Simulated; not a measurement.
# Br8Ba3, PBE: a self-consistent calculation at fixed positions

Program: an electronic-structure code (development build), plane waves with its own PAW datasets. The cell is a crystal's, with a point defect. It was generated, and needn't be a real material.

## Input

Lengths are in Å, energies in eV and positions fractional. Keys for the starting density, mixing and convergence are left out.

```yaml
crystal:
  lattice:
    - [8.115693, -0.124133, 0.11871]
    - [-0.074336, 4.787031, 0.019756]
    - [0.142277, 0.03954, 9.618613]
  atoms:
    - { symbol: Br, position: [0.044271, 0.257338, 0.836819] }
    - { symbol: Br, position: [0.4743, 0.757648, 0.347478] }
    - { symbol: Br, position: [0.526125, 0.253339, 0.657883] }
    - { symbol: Br, position: [0.965978, 0.746276, 0.160151] }
    - { symbol: Ba, position: [0.247411, 0.23956, 0.111291] }
    - { symbol: Ba, position: [0.259902, 0.76487, 0.618789] }
    - { symbol: Ba, position: [0.745211, 0.736317, 0.892967] }
    - { symbol: Br, position: [0.13438, 0.250648, 0.421076] }
    - { symbol: Br, position: [0.353142, 0.744943, 0.922615] }
    - { symbol: Br, position: [0.630758, 0.239917, 0.057832] }
    - { symbol: Br, position: [0.87131, 0.768276, 0.566195] }
kpoints:
  mp_grid: { grid: [3, 4, 2], shift: [0.0, 0.0, 0.0] }
magnetization:
  spin_polarized: false
scf:
  occupations: { method: fermi_dirac }
  lower_state_search: "off"
hamiltonian:
  pseudopotentials: { kind: paw }
  xc: pbe
basis:
  ecutwfc: 420
```

## Result

- Free energy: -40131.9101 eV per cell, -3648.3555 eV per atom (its zero depends on the PAW datasets)
- Energy extrapolated to zero smearing: -40131.7159 eV per cell
- Valence electrons: 86
- k-points at the start of the run: 14
- Spin: not polarised

Electrons near each atom are the smooth valence density's integral over a sphere (radii in Å: Br 1.40, Ba 1.40). The spheres may overlap, only waves up to 11 Å⁻¹ are summed, and the values aren't ionic charges.

| Atom | Electrons |
|---|---|
| Br 1 | 6.08 |
| Br 2 | 5.95 |
| Br 3 | 6.02 |
| Br 4 | 6.04 |
| Ba 5 | 7.37 |
| Ba 6 | 7.38 |
| Ba 7 | 7.37 |
| Br 8 | 6.00 |
| Br 9 | 6.17 |
| Br 10 | 6.13 |
| Br 11 | 5.93 |

Long-wave Fourier components of the smooth valence density, as its integral over the cell times exp(-iG·r), in electrons:

| h k l | d, Å | Re | Im |
|---|---|---|---|
| 0 0 1 | 9.615 | 6.80 | 6.13 |
| 1 0 0 | 8.110 | -0.41 | -9.13 |
| 1 0 1 | 6.292 | -4.69 | 4.11 |
| 1 0 -1 | 6.111 | 2.29 | 6.26 |
| 0 0 2 | 4.808 | 7.50 | -4.84 |
| 0 1 0 | 4.785 | 0.94 | 6.04 |
| 0 1 1 | 4.299 | -4.21 | -4.87 |
| 0 1 -1 | 4.269 | 2.12 | -3.89 |
| 1 0 2 | 4.190 | -3.25 | 0.50 |
| 1 -1 0 | 4.178 | 5.56 | -0.66 |
| 1 0 -2 | 4.083 | 1.49 | 0.95 |
| 1 1 0 | 4.066 | -5.80 | -0.62 |
| 2 0 0 | 4.055 | -2.00 | -0.45 |
| 1 -1 1 | 3.843 | 1.63 | -4.32 |

This state isn't known to be the ground state.
